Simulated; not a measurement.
# MnF2, PBE: a self-consistent calculation at fixed positions

Program: an electronic-structure code (development build), plane waves with its own PAW datasets. The cell is a known structure type with other elements put in, then strained and with its atoms displaced. It was generated, and needn't be a real material.

## Input

Lengths are in Å, energies in eV and positions fractional. Keys for the starting density, mixing and convergence are left out.

```yaml
crystal:
  lattice:
    - [2.894442, -0.046146, 0.009387]
    - [-1.487185, 2.48096, -0.0192]
    - [0.015389, -0.027461, 4.844155]
  atoms:
    - { symbol: Mn, position: [0.102315, 0.049459, 0.991631] }
    - { symbol: F, position: [0.315918, 0.672523, 0.281036] }
    - { symbol: F, position: [0.636973, 0.267837, 0.775171] }
kpoints:
  mp_grid: { grid: [7, 7, 4], shift: [0.5, 0.5, 0.0] }
magnetization:
  spin_polarized: false
scf:
  occupations: { method: fermi_dirac }
  lower_state_search: "off"
hamiltonian:
  pseudopotentials: { kind: paw }
  xc: pbe
basis:
  ecutwfc: 420
```

## Result

- Free energy: -5513.3442 eV per cell, -1837.7814 eV per atom (its zero depends on the PAW datasets)
- Energy extrapolated to zero smearing: -5513.2764 eV per cell
- Valence electrons: 29
- k-points at the start of the run: 99
- Spin: not polarised

Electrons near each atom are the smooth valence density's integral over a sphere (radii in Å: Mn 1.40, F 0.96). The spheres may overlap, only waves up to 11 Å⁻¹ are summed, and the values aren't ionic charges.

| Atom | Electrons |
|---|---|
| Mn 1 | 15.26 |
| F 2 | 6.65 |
| F 3 | 6.80 |

Long-wave Fourier components of the smooth valence density, as its integral over the cell times exp(-iG·r), in electrons:

| h k l | d, Å | Re | Im |
|---|---|---|---|
| 0 0 1 | 4.844 | 12.4 | 0.64 |
| 1 -1 0 | 2.529 | 2.38 | -2.77 |
| 1 0 0 | 2.459 | 2.16 | -6.20 |
| 0 1 0 | 2.457 | 5.81 | -3.30 |
| 0 0 2 | 2.422 | 0.19 | 4.26 |
| 1 -1 1 | 2.252 | 14.8 | -3.77 |
| 1 -1 -1 | 2.232 | 1.28 | -4.08 |
| 0 1 -1 | 2.201 | -0.02 | -5.92 |
| 1 0 -1 | 2.193 | 13.4 | -2.93 |
| 1 0 1 | 2.192 | -0.42 | -4.45 |
| 0 1 1 | 2.181 | 16.2 | -1.99 |
| 1 -1 2 | 1.759 | 10.2 | -3.04 |
| 1 -1 -2 | 1.739 | 10.2 | -1.37 |
| 0 1 -2 | 1.735 | 7.76 | -1.49 |

This state isn't known to be the ground state.
